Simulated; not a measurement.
# ZnBa, r2SCAN: a self-consistent calculation at fixed positions

Program: an electronic-structure code (development build), plane waves with its own PAW datasets. The cell is a known structure type with other elements put in, at an estimated volume, with no exact symmetry. It was generated, and needn't be a real material.

## Input

Lengths are in Å, energies in eV and positions fractional. Keys for the starting density, mixing and convergence are left out.

```yaml
crystal:
  lattice:
    - [0.06920538, 3.06546597, 3.07356787]
    - [3.13003692, 0.04441209, 3.09836116]
    - [3.09502995, 3.05525228, 0.07941907]
  atoms:
    - { symbol: Zn, position: [0.44991, 0.50187, 0.456274] }
    - { symbol: Ba, position: [0.047785, 0.93358, 0.9855] }
kpoints:
  mp_grid: { grid: [5, 5, 5], shift: [0.5, 0.5, 0.5] }
magnetization:
  spin_polarized: false
scf:
  occupations: { method: fermi_dirac }
  lower_state_search: "off"
hamiltonian:
  pseudopotentials: { kind: paw }
  xc: r2scan
basis:
  ecutwfc: 500
```

## Result

- Free energy: -9288.9687 eV per cell, -4644.4844 eV per atom (its zero depends on the PAW datasets)
- Energy extrapolated to zero smearing: -9288.9331 eV per cell
- Valence electrons: 22
- k-points at the start of the run: 63
- Spin: not polarised

Electrons near each atom are the smooth valence density's integral over a sphere (radii in Å: Zn 1.40, Ba 1.40). The spheres may overlap, only waves up to 11 Å⁻¹ are summed, and the values aren't ionic charges.

| Atom | Electrons |
|---|---|
| Zn 1 | 11.32 |
| Ba 2 | 7.51 |

Long-wave Fourier components of the smooth valence density, as its integral over the cell times exp(-iG·r), in electrons:

| h k l | d, Å | Re | Im |
|---|---|---|---|
| 1 1 1 | 3.600 | -3.30 | -4.13 |
| 0 1 0 | 3.531 | -5.14 | 1.91 |
| 1 0 0 | 3.494 | -4.51 | -4.14 |
| 0 0 1 | 3.478 | -4.47 | -2.09 |
| 0 1 1 | 3.076 | 11.3 | 3.93 |
| 1 1 0 | 3.045 | 11.6 | 2.96 |
| 1 0 1 | 3.038 | 10.4 | 4.09 |
| 1 2 1 | 2.202 | 7.00 | 4.55 |
| 1 1 2 | 2.173 | 5.85 | 5.54 |
| 2 1 1 | 2.170 | 5.67 | 5.14 |
| 1 -1 0 | 2.150 | 7.41 | 1.25 |
| 0 1 -1 | 2.132 | 7.68 | -1.47 |
| 1 0 -1 | 2.128 | 7.89 | -0.23 |
| 1 2 2 | 1.877 | -3.53 | -4.06 |

This state isn't known to be the ground state.
